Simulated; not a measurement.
# PbCl3Cs, PBE with spin-orbit coupling: a self-consistent calculation at fixed positions

Program: an electronic-structure code (development build), plane waves with its own PAW datasets. The cell is a known structure type with other elements put in, at an estimated volume. It was generated, and needn't be a real material.

## Input

Lengths are in Å, energies in eV and positions fractional. Keys for the starting density, mixing and convergence are left out.

```yaml
crystal:
  lattice:
    - [5.430123, 0.0, 0.0]
    - [0.0, 5.430123, 0.0]
    - [0.0, 0.0, 5.430123]
  atoms:
    - { symbol: Pb, position: [0.0, 0.0, 0.0] }
    - { symbol: Cl, position: [0.5, 0.0, 0.0] }
    - { symbol: Cl, position: [0.0, 0.5, 0.0] }
    - { symbol: Cl, position: [0.0, 0.0, 0.5] }
    - { symbol: Cs, position: [0.5, 0.5, 0.5] }
kpoints:
  mp_grid: { grid: [4, 4, 4], shift: [0.0, 0.0, 0.0] }
magnetization:
  noncollinear: true
  spin_orbit: true
scf:
  occupations: { method: fermi_dirac }
hamiltonian:
  pseudopotentials: { kind: paw_fr }
  xc: pbe
basis:
  ecutwfc: 420
```

## Result

- Free energy: -20865.6141 eV per cell, -4173.1228 eV per atom (its zero depends on the PAW datasets)
- Energy extrapolated to zero smearing: -20865.6123 eV per cell
- Valence electrons: 44
- k-points at the start of the run: 10
- Spin: spinor wavefunctions, with every site's spin moment under 0.01 μB

Electrons near each atom are the smooth valence density's integral over a sphere (radii in Å: Pb 1.40, Cl 1.28, Cs 1.40). The spheres may overlap, only waves up to 11 Å⁻¹ are summed, and the values aren't ionic charges.

| Atom | Electrons |
|---|---|
| Pb 1 | 11.97 |
| Cl 2 | 6.24 |
| Cl 3 | 6.24 |
| Cl 4 | 6.24 |
| Cs 5 | 6.68 |

Long-wave Fourier components of the smooth valence density, as its integral over the cell times exp(-iG·r), in electrons:

| h k l | d, Å | Re | Im |
|---|---|---|---|
| 0 0 1 | 5.430 | 10.7 | 0.00 |
| 0 1 0 | 5.430 | 10.7 | 0.00 |
| 1 0 0 | 5.430 | 10.7 | 0.00 |
| 0 1 1 | 3.840 | 8.92 | 0.00 |
| 0 1 -1 | 3.840 | 8.92 | 0.00 |
| 1 0 1 | 3.840 | 8.92 | 0.00 |
| 1 0 -1 | 3.840 | 8.92 | 0.00 |
| 1 1 0 | 3.840 | 8.92 | 0.00 |
| 1 -1 0 | 3.840 | 8.92 | 0.00 |
| 1 1 1 | 3.135 | -6.74 | 0.00 |
| 1 1 -1 | 3.135 | -6.74 | 0.00 |
| 1 -1 1 | 3.135 | -6.74 | 0.00 |
| 1 -1 -1 | 3.135 | -6.74 | 0.00 |
| 0 0 2 | 2.715 | 18.2 | 0.00 |

This state isn't known to be the ground state.
